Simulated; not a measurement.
# WBr6, a composed functional: a self-consistent calculation at fixed positions

Program: an electronic-structure code (development build), plane waves with its own PAW datasets. The cell is a known structure type with other elements put in, then strained and with its atoms displaced. It was generated, and needn't be a real material.

## Input

Lengths are in Å, energies in eV and positions fractional. Keys for the starting density, mixing and convergence are left out.

```yaml
crystal:
  lattice:
    - [3.356364, 5.766833, -0.02247]
    - [-3.293832, 5.73073, -0.079356]
    - [-3.262724, 1.844515, 5.978607]
  atoms:
    - { symbol: W, position: [0.95998, 0.013121, 0.000812] }
    - { symbol: Br, position: [0.325679, 0.860229, 0.217436] }
    - { symbol: Br, position: [0.786229, 0.109945, 0.249976] }
    - { symbol: Br, position: [0.068064, 0.544522, 0.239455] }
    - { symbol: Br, position: [0.651254, 0.141485, 0.772548] }
    - { symbol: Br, position: [0.207482, 0.868106, 0.742573] }
    - { symbol: Br, position: [0.932706, 0.42796, 0.775869] }
kpoints:
  mp_grid: { grid: [3, 4, 3], shift: [0.0, 0.0, 0.5] }
magnetization:
  spin_polarized: false
scf:
  occupations: { method: gaussian, width: 0.0203 }
  lower_state_search: "off"
hamiltonian:
  pseudopotentials: { kind: paw }
  xc: { exchange: pbe, correlation: lda }
basis:
  ecutwfc: 420
```

## Result

- Free energy: -27409.7915 eV per cell, -3915.6845 eV per atom (its zero depends on the PAW datasets)
- Energy extrapolated to zero smearing: -27409.7915 eV per cell
- Valence electrons: 56
- k-points at the start of the run: 19
- Spin: not polarised

Electrons near each atom are the smooth valence density's integral over a sphere (radii in Å: W 1.40, Br 1.40). The spheres may overlap, only waves up to 11 Å⁻¹ are summed, and the values aren't ionic charges.

| Atom | Electrons |
|---|---|
| W 1 | 12.92 |
| Br 2 | 6.24 |
| Br 3 | 6.24 |
| Br 4 | 6.14 |
| Br 5 | 6.41 |
| Br 6 | 6.10 |
| Br 7 | 6.17 |

Long-wave Fourier components of the smooth valence density, as its integral over the cell times exp(-iG·r), in electrons:

| h k l | d, Å | Re | Im |
|---|---|---|---|
| 0 0 1 | 6.023 | 14.5 | -0.06 |
| 1 0 0 | 5.518 | 17.7 | 2.15 |
| 1 1 0 | 5.506 | 16.0 | 2.10 |
| 0 1 1 | 5.423 | 15.3 | -1.26 |
| 0 1 0 | 4.891 | 14.6 | -1.02 |
| 1 0 -1 | 4.858 | 12.9 | 3.19 |
| 1 1 1 | 4.811 | 13.0 | 1.78 |
| 1 1 -1 | 3.583 | 5.70 | 0.63 |
| 1 0 1 | 3.570 | 6.26 | 1.87 |
| 0 1 2 | 3.506 | 8.10 | -1.77 |
| 2 1 0 | 3.336 | -3.59 | 1.97 |
| 1 -1 -1 | 3.325 | 0.36 | 3.20 |
| 1 2 1 | 3.304 | -0.40 | -0.46 |
| 0 1 -1 | 3.090 | 4.74 | -0.67 |

This state isn't known to be the ground state.
